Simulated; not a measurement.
# Os2LuSi2, PBE: a self-consistent calculation at fixed positions

Program: an electronic-structure code (development build), plane waves with its own PAW datasets. The cell is a slab in vacuum. It was generated, and needn't be a real material.

## Input

Lengths are in Å, energies in eV and positions fractional. Keys for the starting density, mixing and convergence are left out.

```yaml
crystal:
  lattice:
    - [4.143011, 0.0, 0.0]
    - [2.087129, 5.230348, 0.0]
    - [0.0, 0.0, 12.582673]
  atoms:
    - { symbol: Os, position: [0.118706, 0.688092, 0.20383] }
    - { symbol: Os, position: [0.741129, 0.558537, 0.046208] }
    - { symbol: Lu, position: [0.865185, 0.269461, 0.24586] }
    - { symbol: Si, position: [0.29215, 0.343872, 0.068039] }
    - { symbol: Si, position: [0.499659, 0.879746, 0.156765] }
kpoints:
  mp_grid: { grid: [5, 4, 1], shift: [0.0, 0.5, 0.0] }
magnetization:
  spin_polarized: false
scf:
  occupations: { method: fermi_dirac }
  lower_state_search: "off"
hamiltonian:
  pseudopotentials: { kind: paw }
  xc: pbe
basis:
  ecutwfc: 420
```

## Result

- Free energy: -38769.2560 eV per cell, -7753.8512 eV per atom (its zero depends on the PAW datasets)
- Energy extrapolated to zero smearing: -38769.1805 eV per cell
- Valence electrons: 65
- k-points at the start of the run: 10
- Spin: not polarised

Electrons near each atom are the smooth valence density's integral over a sphere (radii in Å: Os 1.40, Lu 1.40, Si 1.40). The spheres may overlap, only waves up to 11 Å⁻¹ are summed, and the values aren't ionic charges.

| Atom | Electrons |
|---|---|
| Os 1 | 14.92 |
| Os 2 | 15.06 |
| Lu 3 | 22.79 |
| Si 4 | 3.79 |
| Si 5 | 4.01 |

Long-wave Fourier components of the smooth valence density, as its integral over the cell times exp(-iG·r), in electrons:

| h k l | d, Å | Re | Im |
|---|---|---|---|
| 0 0 1 | 12.583 | 25.4 | -48.1 |
| 0 0 2 | 6.291 | -21.7 | -21.7 |
| 0 1 0 | 5.230 | -19.4 | -4.65 |
| 0 1 1 | 4.830 | -20.6 | 15.8 |
| 0 1 -1 | 4.830 | -5.51 | -3.62 |
| 0 0 3 | 4.194 | -4.73 | 16.1 |
| 0 1 2 | 4.022 | 2.83 | 20.5 |
| 0 1 -2 | 4.022 | -11.2 | 4.41 |
| 1 1 0 | 3.856 | 10.7 | -14.4 |
| 1 0 0 | 3.848 | 18.2 | 16.2 |
| 1 1 1 | 3.687 | -11.3 | -20.6 |
| 1 1 -1 | 3.687 | 4.52 | 6.88 |
| 1 0 1 | 3.680 | 10.5 | -11.2 |
| 1 0 -1 | 3.680 | -8.68 | 25.6 |

This state isn't known to be the ground state.
